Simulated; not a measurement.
# P4Ni3Yb2, PBE: a self-consistent calculation at fixed positions

Program: an electronic-structure code (development build), plane waves with its own PAW datasets. The cell is a crystal's, with a point defect. It was generated, and needn't be a real material.

## Input

Lengths are in Å, energies in eV and positions fractional. Keys for the starting density, mixing and convergence are left out.

```yaml
crystal:
  lattice:
    - [6.084143, 3.506929, -0.000573]
    - [-2.028135, 3.50708, -0.002043]
    - [0.001211, -0.003188, 6.680285]
  atoms:
    - { symbol: P, position: [0.163168, 0.501168, 0.246137] }
    - { symbol: P, position: [0.656284, 0.012007, 0.250061] }
    - { symbol: P, position: [0.344878, 0.995549, 0.734995] }
    - { symbol: P, position: [0.840789, 0.485915, 0.740525] }
    - { symbol: Ni, position: [0.157049, 0.505109, 0.619302] }
    - { symbol: Ni, position: [0.332807, 0.987443, 0.377282] }
    - { symbol: Ni, position: [0.830533, 0.498377, 0.379967] }
    - { symbol: Yb, position: [0.998175, 0.998296, 0.996131] }
    - { symbol: Yb, position: [0.494879, 0.510132, 0.0065] }
kpoints:
  mp_grid: { grid: [3, 5, 3], shift: [0.0, 0.0, 0.0] }
magnetization:
  spin_polarized: false
scf:
  occupations: { method: fermi_dirac }
  lower_state_search: "off"
hamiltonian:
  pseudopotentials: { kind: paw }
  xc: pbe
basis:
  ecutwfc: 420
```

## Result

- Free energy: -48136.2248 eV per cell, -5348.4694 eV per atom (its zero depends on the PAW datasets)
- Energy extrapolated to zero smearing: -48136.0131 eV per cell
- Valence electrons: 122
- k-points at the start of the run: 23
- Spin: not polarised

Electrons near each atom are the smooth valence density's integral over a sphere (radii in Å: P 1.39, Ni 1.38, Yb 1.40). The spheres may overlap, only waves up to 11 Å⁻¹ are summed, and the values aren't ionic charges.

| Atom | Electrons |
|---|---|
| P 1 | 4.50 |
| P 2 | 4.42 |
| P 3 | 4.37 |
| P 4 | 4.36 |
| Ni 5 | 17.37 |
| Ni 6 | 17.39 |
| Ni 7 | 17.31 |
| Yb 8 | 21.97 |
| Yb 9 | 21.98 |

Long-wave Fourier components of the smooth valence density, as its integral over the cell times exp(-iG·r), in electrons:

| h k l | d, Å | Re | Im |
|---|---|---|---|
| 1 0 0 | 7.022 | 8.90 | -14.5 |
| 0 0 1 | 6.680 | 6.22 | -12.2 |
| 1 0 -1 | 4.840 | -15.0 | 1.43 |
| 1 0 1 | 4.840 | 2.55 | 16.7 |
| 0 1 0 | 4.051 | -15.1 | 2.58 |
| 1 -1 0 | 3.511 | 6.27 | -10.9 |
| 2 0 0 | 3.511 | 11.1 | 13.1 |
| 1 1 0 | 3.507 | 10.2 | -13.6 |
| 0 1 -1 | 3.466 | 10.2 | 9.06 |
| 0 1 1 | 3.462 | 11.0 | -8.51 |
| 0 0 2 | 3.340 | 28.4 | 12.8 |
| 1 -1 1 | 3.109 | 32.1 | 14.8 |
| 2 0 -1 | 3.108 | 29.6 | -12.6 |
| 2 0 1 | 3.108 | 65.7 | -0.60 |

This state isn't known to be the ground state.
